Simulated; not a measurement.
# KZn4P3, a composed functional: a self-consistent calculation at fixed positions

Program: an electronic-structure code (development build), plane waves with its own PAW datasets. The cell is a known structure type with other elements put in, at an estimated volume, with no exact symmetry. It was generated, and needn't be a real material.

## Input

Lengths are in Å, energies in eV and positions fractional. Keys for the starting density, mixing and convergence are left out.

```yaml
crystal:
  lattice:
    - [4.22100087, 0.00740999, 0.00118069]
    - [-2.10408331, 3.66159066, 0.00898661]
    - [-0.00095328, -2.41237917, 11.87520547]
  atoms:
    - { symbol: K, position: [0.443827, 0.997147, 0.508802] }
    - { symbol: Zn, position: [0.333985, 0.581132, 0.904777] }
    - { symbol: Zn, position: [0.696698, 0.392663, 0.075731] }
    - { symbol: Zn, position: [0.221332, 0.313124, 0.289348] }
    - { symbol: Zn, position: [0.873791, 0.799249, 0.732181] }
    - { symbol: P, position: [0.258951, 0.474774, 0.702199] }
    - { symbol: P, position: [0.734507, 0.488989, 0.276699] }
    - { symbol: P, position: [0.97779, 0.933924, 0.990661] }
kpoints:
  mp_grid: { grid: [5, 5, 2], shift: [0.0, 0.5, 0.5] }
magnetization:
  spin_polarized: false
scf:
  occupations: { method: fermi_dirac }
  lower_state_search: "off"
hamiltonian:
  pseudopotentials: { kind: paw }
  xc: { exchange: { b88: 0.39, pbe: 0.61 }, correlation: lyp }
basis:
  ecutwfc: 420
```

## Result

- Free energy: -17106.8496 eV per cell, -2138.3562 eV per atom (its zero depends on the PAW datasets)
- Energy extrapolated to zero smearing: -17106.8470 eV per cell
- Valence electrons: 72
- k-points at the start of the run: 25
- Spin: not polarised

Electrons near each atom are the smooth valence density's integral over a sphere (radii in Å: K 1.40, Zn 1.40, P 1.39). The spheres may overlap, only waves up to 11 Å⁻¹ are summed, and the values aren't ionic charges.

| Atom | Electrons |
|---|---|
| K 1 | 7.84 |
| Zn 2 | 11.18 |
| Zn 3 | 11.19 |
| Zn 4 | 11.57 |
| Zn 5 | 11.27 |
| P 6 | 4.59 |
| P 7 | 4.89 |
| P 8 | 4.45 |

Long-wave Fourier components of the smooth valence density, as the integral over the cell of the density times exp(-iG·r), in electrons:

| h k l | d, Å | Re | Im |
|---|---|---|---|
| 0 0 1 | 11.882 | 9.86 | 2.11 |
| 0 0 2 | 5.941 | -5.62 | 2.64 |
| 0 0 3 | 3.961 | 9.40 | 0.16 |
| 1 0 0 | 3.645 | -2.94 | -3.39 |
| 0 1 -1 | 3.644 | 7.19 | -4.69 |
| 1 -1 0 | 3.634 | 10.7 | -1.35 |
| 0 1 0 | 3.594 | -12.8 | -0.34 |
| 1 0 -1 | 3.586 | 2.15 | 1.77 |
| 1 -1 1 | 3.576 | -2.58 | 2.49 |
| 1 0 1 | 3.392 | -1.77 | 8.63 |
| 0 1 -2 | 3.384 | 8.24 | 2.41 |
| 1 -1 -1 | 3.382 | 6.57 | -2.28 |
| 0 1 1 | 3.267 | -35.3 | 5.87 |
| 1 0 -2 | 3.254 | -30.3 | 3.30 |

This state isn't known to be the ground state.
